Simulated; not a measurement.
# H2Se, Hartree-Fock: a self-consistent calculation at fixed positions

Program: an electronic-structure code (development build), plane waves with its own PAW datasets. The cell is a known structure type with other elements put in, then strained and with its atoms displaced. It was generated, and needn't be a real material.

## Input

Lengths are in Å, energies in eV and positions fractional. Keys for the starting density, mixing and convergence are left out.

```yaml
crystal:
  lattice:
    - [0.098444, 3.054687, 2.950097]
    - [3.086209, 0.079567, 2.968974]
    - [3.032291, 3.019646, 0.133485]
  atoms:
    - { symbol: H, position: [0.254319, 0.29378, 0.241344] }
    - { symbol: H, position: [0.735446, 0.730737, 0.750108] }
    - { symbol: Se, position: [0.01708, 0.979954, 0.004269] }
kpoints:
  mp_grid: { grid: [3, 3, 3], shift: [0, 0, 0] }
magnetization:
  spin_polarized: false
scf:
  occupations: { method: fermi_dirac }
hamiltonian:
  pseudopotentials: { kind: paw }
  xc: hf
basis:
  ecutwfc: 420
```

## Result

The hybrid ran on the mesh above. Its free energy and density were then corrected to a 5×5×5 mesh, by adding the change that a PBE run showed between the two meshes.

- Free energy: -5454.1507 eV per cell, -1818.0502 eV per atom (its zero depends on the PAW datasets)
- Valence electrons: 18
- k-points at the start of the run: 14
- Spin: not polarised

Electrons near each atom are the smooth valence density's integral over a sphere (radii in Å: H 0.66, Se 1.40). The spheres may overlap, only waves up to 11 Å⁻¹ are summed, and the values aren't ionic charges.

| Atom | Electrons |
|---|---|
| H 1 | 0.34 |
| H 2 | 0.30 |
| Se 3 | 14.65 |

Long-wave Fourier components of the smooth valence density, as the integral over the cell of the density times exp(-iG·r), in electrons:

| h k l | d, Å | Re | Im |
|---|---|---|---|
| 1 1 1 | 3.545 | 12.1 | -0.06 |
| 0 1 0 | 3.420 | 11.4 | 1.52 |
| 1 0 0 | 3.391 | 11.5 | -1.33 |
| 0 0 1 | 3.335 | 11.5 | -0.36 |
| 0 1 1 | 3.007 | 9.88 | 1.26 |
| 1 0 1 | 2.995 | 9.78 | -1.66 |
| 1 1 0 | 2.888 | 9.70 | 0.29 |
| 1 2 1 | 2.138 | 8.64 | 0.79 |
| 1 1 2 | 2.136 | 8.55 | -0.26 |
| 2 1 1 | 2.120 | 8.51 | -0.85 |
| 1 -1 0 | 2.108 | 8.56 | -1.64 |
| 0 1 -1 | 2.041 | 8.26 | 1.01 |
| 1 0 -1 | 2.032 | 8.18 | -0.56 |
| 1 2 2 | 1.846 | 6.83 | 0.65 |

This state isn't known to be the ground state.
